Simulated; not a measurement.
# Mo2Zn2O8, a composed functional: a self-consistent calculation at fixed positions

Program: an electronic-structure code (development build), plane waves with its own PAW datasets. The cell matches entry 2240887 of the Crystallography Open Database, at 0.993 times its volume per atom.

## Input

Lengths are in Å, energies in eV and positions fractional. Keys for the starting density, mixing and convergence are left out.

```yaml
crystal:
  lattice:
    - [4.686518, 0.0, 0.0]
    - [0.0, 5.723977, 0.0]
    - [-0.026515, 0.0, 4.883965]
  atoms:
    - { symbol: Mo, position: [0.0, 0.8119, 0.25] }
    - { symbol: Mo, position: [0.0, 0.1881, 0.75] }
    - { symbol: Zn, position: [0.5, 0.69182, 0.75] }
    - { symbol: Zn, position: [0.5, 0.30818, 0.25] }
    - { symbol: O, position: [0.2538, 0.6236, 0.4014] }
    - { symbol: O, position: [0.7462, 0.6236, 0.0986] }
    - { symbol: O, position: [0.7462, 0.3764, 0.5986] }
    - { symbol: O, position: [0.2538, 0.3764, 0.9014] }
    - { symbol: O, position: [0.7835, 0.895, 0.5603] }
    - { symbol: O, position: [0.2165, 0.895, 0.9397] }
    - { symbol: O, position: [0.2165, 0.105, 0.4397] }
    - { symbol: O, position: [0.7835, 0.105, 0.0603] }
kpoints:
  mp_grid: { grid: [4, 3, 4], shift: [0.5, 0.0, 0.5] }
magnetization:
  spin_polarized: false
scf:
  occupations: { method: methfessel_paxton, width: 0.0573 }
  lower_state_search: "off"
hamiltonian:
  pseudopotentials: { kind: paw }
  xc: { exchange: { b88: 0.66, rpbe: 0.34 }, correlation: lyp }
basis:
  ecutwfc: 420
```

## Result

- Free energy: -21145.7620 eV per cell, -1762.1468 eV per atom (its zero depends on the PAW datasets)
- Energy extrapolated to zero smearing: -21145.7620 eV per cell
- Valence electrons: 100
- k-points at the start of the run: 16
- Spin: not polarised

Electrons near each atom are the smooth valence density's integral over a sphere (radii in Å: Mo 1.40, Zn 1.40, O 0.95). The spheres may overlap, only waves up to 11 Å⁻¹ are summed, and the values aren't ionic charges.

| Atom | Electrons |
|---|---|
| Mo 1 | 14.02 |
| Mo 2 | 14.02 |
| Zn 3 | 11.49 |
| Zn 4 | 11.49 |
| O 5 | 5.78 |
| O 6 | 5.78 |
| O 7 | 5.78 |
| O 8 | 5.78 |
| O 9 | 5.79 |
| O 10 | 5.79 |
| O 11 | 5.79 |
| O 12 | 5.79 |

Long-wave Fourier components of the smooth valence density, as its integral over the cell times exp(-iG·r), in electrons:

| h k l | d, Å | Re | Im |
|---|---|---|---|
| 0 1 0 | 5.724 | 2.84 | 0.00 |
| 1 0 0 | 4.686 | 4.69 | 0.00 |
| 0 1 1 | 3.715 | 2.95 | 0.00 |
| 0 1 -1 | 3.715 | -2.95 | 0.00 |
| 1 1 0 | 3.626 | 16.7 | 0.00 |
| 1 -1 0 | 3.626 | 16.7 | 0.00 |
| 1 1 -1 | 2.917 | -28.0 | 0.00 |
| 1 -1 -1 | 2.917 | 28.0 | 0.00 |
| 1 1 1 | 2.906 | 27.6 | 0.00 |
| 1 -1 1 | 2.906 | -27.6 | 0.00 |
| 0 2 0 | 2.862 | -17.8 | 0.00 |
| 0 2 1 | 2.469 | 3.96 | 0.00 |
| 0 2 -1 | 2.469 | -3.96 | 0.00 |
| 1 2 0 | 2.442 | 3.39 | 0.00 |

This state isn't known to be the ground state.
